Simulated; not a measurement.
# IrAu3, HSE06: a self-consistent calculation at fixed positions

Program: an electronic-structure code (development build), plane waves with its own PAW datasets. The cell is a known structure type with other elements put in, at an estimated volume. It was generated, and needn't be a real material.

## Input

Lengths are in Å, energies in eV and positions fractional. Keys for the starting density, mixing and convergence are left out.

```yaml
crystal:
  lattice:
    - [0.0, 3.10931678, 3.10931678]
    - [3.10931678, 0.0, 3.10931678]
    - [3.10931678, 3.10931678, 0.0]
  atoms:
    - { symbol: Ir, position: [0.0, 0.0, 0.0], spin: 1.0 }
    - { symbol: Au, position: [0.5, 0.5, 0.5] }
    - { symbol: Au, position: [0.25, 0.25, 0.25] }
    - { symbol: Au, position: [0.75, 0.75, 0.75] }
kpoints:
  mp_grid: { grid: [3, 3, 3], shift: [0, 0, 0] }
magnetization:
  spin_polarized: true
scf:
  occupations: { method: fermi_dirac, width: 0.1325 }
hamiltonian:
  pseudopotentials: { kind: paw }
  xc: hse06
basis:
  ecutwfc: 420
```

## Result

The hybrid ran on the mesh above. Its free energy and density were then corrected to a 5×5×5 mesh, by adding the change that a PBE run showed between the two meshes.

- Free energy: -51391.6129 eV per cell, -12847.9032 eV per atom (its zero depends on the PAW datasets)
- Valence electrons: 74
- k-points at the start of the run: 4
- Spin: collinear, with every site's spin moment under 0.01 μB

Electrons near each atom are the smooth valence density's integral over a sphere (radii in Å: Ir 1.40, Au 1.40). The spheres may overlap, only waves up to 11 Å⁻¹ are summed, and the values aren't ionic charges.

| Atom | Electrons |
|---|---|
| Ir 1 | 16.07 |
| Au 2 | 18.13 |
| Au 3 | 18.18 |
| Au 4 | 18.18 |

Long-wave Fourier components of the smooth valence density, as its integral over the cell times exp(-iG·r), in electrons:

| h k l | d, Å | Re | Im |
|---|---|---|---|
| 1 1 1 | 3.590 | -1.80 | 0.00 |
| 0 0 1 | 3.590 | -1.80 | 0.00 |
| 0 1 0 | 3.590 | -1.80 | 0.00 |
| 1 0 0 | 3.590 | -1.80 | 0.00 |
| 0 1 1 | 3.109 | -1.75 | 0.00 |
| 1 0 1 | 3.109 | -1.75 | 0.00 |
| 1 1 0 | 3.109 | -1.75 | 0.00 |
| 1 2 1 | 2.199 | 31.3 | 0.00 |
| 2 1 1 | 2.199 | 31.3 | 0.00 |
| 0 1 -1 | 2.199 | 31.3 | 0.00 |
| 1 0 -1 | 2.199 | 31.3 | 0.00 |
| 1 1 2 | 2.199 | 31.3 | 0.00 |
| 1 -1 0 | 2.199 | 31.3 | 0.00 |
| 0 2 1 | 1.875 | -1.28 | 0.00 |

This state isn't known to be the ground state.
